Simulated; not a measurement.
# I2Na, r2SCAN: a self-consistent calculation at fixed positions

Program: an electronic-structure code (development build), plane waves with its own PAW datasets. The cell is a known structure type with other elements put in, at an estimated volume. It was generated, and needn't be a real material.

## Input

Lengths are in Å, energies in eV and positions fractional. Keys for the starting density, mixing and convergence are left out.

```yaml
crystal:
  lattice:
    - [2.911432, 5.042747, 0.0]
    - [-2.911432, 5.042747, 0.0]
    - [0.0, 0.0, 3.740343]
  atoms:
    - { symbol: I, position: [0.3333, 0.3334, 0.5] }
    - { symbol: I, position: [0.6666, 0.6667, 0.5] }
    - { symbol: Na, position: [0.0, 0.0, 0.0] }
kpoints:
  mp_grid: { grid: [4, 4, 5], shift: [0.0, 0.0, 0.0] }
magnetization:
  spin_polarized: false
scf:
  occupations: { method: fermi_dirac }
  lower_state_search: "off"
hamiltonian:
  pseudopotentials: { kind: paw }
  xc: r2scan
basis:
  ecutwfc: 500
```

## Result

- Free energy: -16546.0400 eV per cell, -5515.3467 eV per atom (its zero depends on the PAW datasets)
- Energy extrapolated to zero smearing: -16546.0065 eV per cell
- Valence electrons: 43
- k-points at the start of the run: 21
- Spin: not polarised

Electrons near each atom are the smooth valence density's integral over a sphere (radii in Å: I 1.40, Na 1.40). The spheres may overlap, only waves up to 11 Å⁻¹ are summed, and the values aren't ionic charges.

| Atom | Electrons |
|---|---|
| I 1 | 15.03 |
| I 2 | 15.03 |
| Na 3 | 8.04 |

Long-wave Fourier components of the smooth valence density, as its integral over the cell times exp(-iG·r), in electrons:

| h k l | d, Å | Re | Im |
|---|---|---|---|
| 0 1 0 | 5.043 | -6.26 | 0.00 |
| 1 0 0 | 5.043 | -6.26 | 0.00 |
| 1 1 0 | 5.043 | -6.26 | 0.00 |
| 0 0 1 | 3.740 | -16.7 | 0.00 |
| 0 1 1 | 3.004 | 16.7 | 0.00 |
| 0 1 -1 | 3.004 | 16.7 | 0.00 |
| 1 0 1 | 3.004 | 16.7 | 0.00 |
| 1 0 -1 | 3.004 | 16.7 | 0.00 |
| 1 1 1 | 3.004 | 16.7 | 0.00 |
| 1 1 -1 | 3.004 | 16.7 | 0.00 |
| 1 -1 0 | 2.911 | 26.2 | 0.01 |
| 1 2 0 | 2.911 | 26.2 | -0.01 |
| 2 1 0 | 2.911 | 26.2 | 0.01 |
| 0 2 0 | 2.521 | -2.46 | 0.01 |

This state isn't known to be the ground state.
